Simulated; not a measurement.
# Pd4As4Se4, r2SCAN: a self-consistent calculation at fixed positions

Program: an electronic-structure code (development build), plane waves with its own PAW datasets. The cell is a slab in vacuum. It was generated, and needn't be a real material.

## Input

Lengths are in Å, energies in eV and positions fractional. Keys for the starting density, mixing and convergence are left out.

```yaml
crystal:
  lattice:
    - [8.597781, 0.0, 0.0]
    - [0.00035, 6.060144, 0.0]
    - [0.0, 0.0, 14.116951]
  atoms:
    - { symbol: Pd, position: [0.312799, 0.003706, 0.186243] }
    - { symbol: Pd, position: [0.795451, 0.031095, 0.183471] }
    - { symbol: Pd, position: [0.562958, 0.504585, 0.036328] }
    - { symbol: Pd, position: [0.073521, 0.502495, 0.032069] }
    - { symbol: As, position: [0.929241, 0.619742, 0.174214] }
    - { symbol: As, position: [0.31359, 0.375154, 0.260998] }
    - { symbol: As, position: [0.562457, 0.864803, 0.246955] }
    - { symbol: As, position: [0.415791, 0.072555, 0.037186] }
    - { symbol: Se, position: [0.691729, 0.359659, 0.187669] }
    - { symbol: Se, position: [0.284614, 0.61934, 0.113596] }
    - { symbol: Se, position: [0.043544, 0.116254, 0.107385] }
    - { symbol: Se, position: [0.665962, 0.834858, 0.035767] }
kpoints:
  mp_grid: { grid: [2, 3, 1], shift: [0.5, 0.5, 0.0] }
magnetization:
  spin_polarized: false
scf:
  occupations: { method: fermi_dirac }
  lower_state_search: "off"
hamiltonian:
  pseudopotentials: { kind: paw }
  xc: r2scan
basis:
  ecutwfc: 500
```

## Result

- Free energy: -69308.9610 eV per cell, -5775.7468 eV per atom (its zero depends on the PAW datasets)
- Energy extrapolated to zero smearing: -69308.8555 eV per cell
- Valence electrons: 196
- k-points at the start of the run: 3
- Spin: not polarised

Electrons near each atom are the smooth valence density's integral over a sphere (radii in Å: Pd 1.40, As 1.40, Se 1.40). The spheres may overlap, only waves up to 11 Å⁻¹ are summed, and the values aren't ionic charges.

| Atom | Electrons |
|---|---|
| Pd 1 | 17.46 |
| Pd 2 | 17.62 |
| Pd 3 | 17.37 |
| Pd 4 | 17.33 |
| As 5 | 13.82 |
| As 6 | 13.74 |
| As 7 | 13.86 |
| As 8 | 13.91 |
| Se 9 | 15.19 |
| Se 10 | 15.16 |
| Se 11 | 14.99 |
| Se 12 | 15.16 |

Long-wave Fourier components of the smooth valence density, as the integral over the cell of the density times exp(-iG·r), in electrons:

| h k l | d, Å | Re | Im |
|---|---|---|---|
| 0 0 1 | 14.117 | 114 | -124 |
| 1 0 0 | 8.598 | -21.9 | -0.68 |
| 1 0 1 | 7.343 | -6.93 | 11.7 |
| 1 0 -1 | 7.343 | -7.66 | -11.5 |
| 0 0 2 | 7.059 | -7.38 | -99.6 |
| 0 1 0 | 6.060 | -0.28 | 2.48 |
| 0 1 1 | 5.569 | -9.05 | -2.26 |
| 0 1 -1 | 5.569 | -3.51 | 14.6 |
| 1 0 2 | 5.455 | 2.43 | -10.8 |
| 1 0 -2 | 5.455 | -0.27 | 2.00 |
| 1 1 0 | 4.954 | -21.5 | 1.33 |
| 1 -1 0 | 4.953 | -2.24 | 14.3 |
| 0 0 3 | 4.706 | -20.1 | -16.3 |
| 1 1 1 | 4.674 | -8.10 | 3.60 |

This state isn't known to be the ground state.
